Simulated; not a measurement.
# B2Tl2P4Rb4, revPBE: a self-consistent calculation at fixed positions

Program: an electronic-structure code (development build), plane waves with its own PAW datasets. The cell is a known structure type with other elements put in, then strained and with its atoms displaced. It was generated, and needn't be a real material.

## Input

Lengths are in Å, energies in eV and positions fractional. Keys for the starting density, mixing and convergence are left out.

```yaml
crystal:
  lattice:
    - [0.126768, 5.375162, 0.077946]
    - [6.370388, -2.528441, -0.158704]
    - [0.195771, 2.524386, -11.106121]
  atoms:
    - { symbol: B, position: [0.498229, 0.996793, 0.004194] }
    - { symbol: Tl, position: [0.294675, 0.45762, 0.862581] }
    - { symbol: Tl, position: [0.688757, 0.527387, 0.125158] }
    - { symbol: P, position: [0.461164, 0.314742, 0.375768] }
    - { symbol: P, position: [0.543854, 0.694935, 0.619356] }
    - { symbol: Rb, position: [0.021378, 0.86152, 0.824067] }
    - { symbol: Rb, position: [0.990144, 0.154715, 0.188933] }
    - { symbol: B, position: [0.499395, 0.503787, 0.494799] }
    - { symbol: P, position: [0.335648, 0.743908, 0.085034] }
    - { symbol: P, position: [0.655014, 0.23885, 0.910179] }
    - { symbol: Rb, position: [0.180672, 0.764751, 0.408637] }
    - { symbol: Rb, position: [0.824642, 0.234427, 0.587847] }
kpoints:
  mp_grid: { grid: [4, 3, 2], shift: [0.5, 0.0, 0.0] }
magnetization:
  spin_polarized: false
scf:
  occupations: { method: fermi_dirac }
  lower_state_search: "off"
hamiltonian:
  pseudopotentials: { kind: paw }
  xc: revpbe
basis:
  ecutwfc: 420
```

## Result

- Free energy: -39346.3500 eV per cell, -3278.8625 eV per atom (its zero depends on the PAW datasets)
- Energy extrapolated to zero smearing: -39346.3426 eV per cell
- Valence electrons: 88
- k-points at the start of the run: 12
- Spin: not polarised

Electrons near each atom are the smooth valence density's integral over a sphere (radii in Å: B 1.15, Tl 1.40, P 1.39, Rb 1.40). The spheres may overlap, only waves up to 11 Å⁻¹ are summed, and the values aren't ionic charges.

| Atom | Electrons |
|---|---|
| B 1 | 2.88 |
| Tl 2 | 11.24 |
| Tl 3 | 11.25 |
| P 4 | 4.60 |
| P 5 | 4.53 |
| Rb 6 | 7.46 |
| Rb 7 | 7.46 |
| B 8 | 2.86 |
| P 9 | 4.59 |
| P 10 | 4.57 |
| Rb 11 | 7.47 |
| Rb 12 | 7.47 |

Long-wave Fourier components of the smooth valence density, as its integral over the cell times exp(-iG·r), in electrons:

| h k l | d, Å | Re | Im |
|---|---|---|---|
| 0 0 1 | 11.137 | 10.6 | 0.07 |
| 0 1 0 | 6.426 | -14.5 | -1.23 |
| 0 1 1 | 5.644 | -4.89 | 0.12 |
| 0 0 2 | 5.568 | 3.97 | 0.88 |
| 0 1 -1 | 5.492 | -4.35 | -0.74 |
| 1 0 0 | 4.935 | -3.55 | -0.94 |
| 1 0 1 | 4.901 | 2.22 | 0.26 |
| 1 -1 0 | 4.797 | 4.30 | 0.63 |
| 1 -1 1 | 4.719 | -1.82 | -0.83 |
| 0 1 2 | 4.276 | -4.54 | 2.30 |
| 1 0 -1 | 4.203 | -6.39 | -0.55 |
| 1 -1 -1 | 4.148 | 13.7 | -1.08 |
| 0 1 -2 | 4.144 | -0.75 | 0.46 |
| 1 0 2 | 4.140 | 13.8 | 2.72 |

This state isn't known to be the ground state.
